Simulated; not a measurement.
# Cl8Ga2Pd, PBE: a self-consistent calculation at fixed positions

Program: an electronic-structure code (development build), plane waves with its own PAW datasets. The cell is a known structure type with other elements put in, then strained and with its atoms displaced. It was generated, and needn't be a real material.

## Input

Lengths are in Å, energies in eV and positions fractional. Keys for the starting density, mixing and convergence are left out.

```yaml
crystal:
  lattice:
    - [6.106318, 3.714803, 0.0322]
    - [6.134015, -3.759225, -0.016691]
    - [0.628446, -0.045644, -6.671822]
  atoms:
    - { symbol: Cl, position: [0.212573, 0.124994, 0.366109] }
    - { symbol: Cl, position: [0.818165, 0.866687, 0.642065] }
    - { symbol: Cl, position: [0.337155, 0.927085, 0.819565] }
    - { symbol: Cl, position: [0.104149, 0.660572, 0.168054] }
    - { symbol: Cl, position: [0.686954, 0.09907, 0.094962] }
    - { symbol: Cl, position: [0.910011, 0.34878, 0.89319] }
    - { symbol: Cl, position: [0.365806, 0.421741, 0.690726] }
    - { symbol: Cl, position: [0.662467, 0.578393, 0.291898] }
    - { symbol: Ga, position: [0.166777, 0.259463, 0.642111] }
    - { symbol: Ga, position: [0.777497, 0.820328, 0.336256] }
    - { symbol: Pd, position: [0.003772, 0.033338, 0.956909] }
kpoints:
  mp_grid: { grid: [3, 3, 3], shift: [0.5, 0.0, 0.0] }
magnetization:
  spin_polarized: false
scf:
  occupations: { method: fermi_dirac }
  lower_state_search: "off"
hamiltonian:
  pseudopotentials: { kind: paw }
  xc: pbe
basis:
  ecutwfc: 420
```

## Result

- Free energy: -23183.4298 eV per cell, -2107.5845 eV per atom (its zero depends on the PAW datasets)
- Energy extrapolated to zero smearing: -23183.4294 eV per cell
- Valence electrons: 100
- k-points at the start of the run: 14
- Spin: not polarised

Electrons near each atom are the smooth valence density's integral over a sphere (radii in Å: Cl 1.28, Ga 1.40, Pd 1.40). The spheres may overlap, only waves up to 11 Å⁻¹ are summed, and the values aren't ionic charges.

| Atom | Electrons |
|---|---|
| Cl 1 | 6.25 |
| Cl 2 | 6.21 |
| Cl 3 | 6.24 |
| Cl 4 | 6.15 |
| Cl 5 | 6.27 |
| Cl 6 | 6.41 |
| Cl 7 | 6.16 |
| Cl 8 | 6.16 |
| Ga 9 | 12.27 |
| Ga 10 | 12.15 |
| Pd 11 | 17.58 |

Long-wave Fourier components of the smooth valence density, as its integral over the cell times exp(-iG·r), in electrons:

| h k l | d, Å | Re | Im |
|---|---|---|---|
| 0 0 1 | 6.672 | 5.81 | 3.97 |
| 0 1 0 | 6.388 | 21.1 | -4.79 |
| 1 0 0 | 6.354 | 24.9 | 1.08 |
| 1 1 0 | 6.094 | -6.80 | -2.02 |
| 0 1 1 | 4.758 | 31.1 | -1.59 |
| 1 1 1 | 4.722 | 35.9 | -0.06 |
| 1 0 1 | 4.689 | 31.5 | 7.81 |
| 1 0 -1 | 4.518 | -6.68 | -1.00 |
| 0 1 -1 | 4.483 | -7.20 | -5.59 |
| 1 1 -1 | 4.306 | 18.6 | -6.74 |
| 1 -1 0 | 3.737 | 31.4 | 8.89 |
| 1 2 0 | 3.578 | -8.17 | -1.81 |
| 2 1 0 | 3.560 | -7.36 | -3.23 |
| 0 0 2 | 3.336 | -5.67 | 4.64 |

This state isn't known to be the ground state.
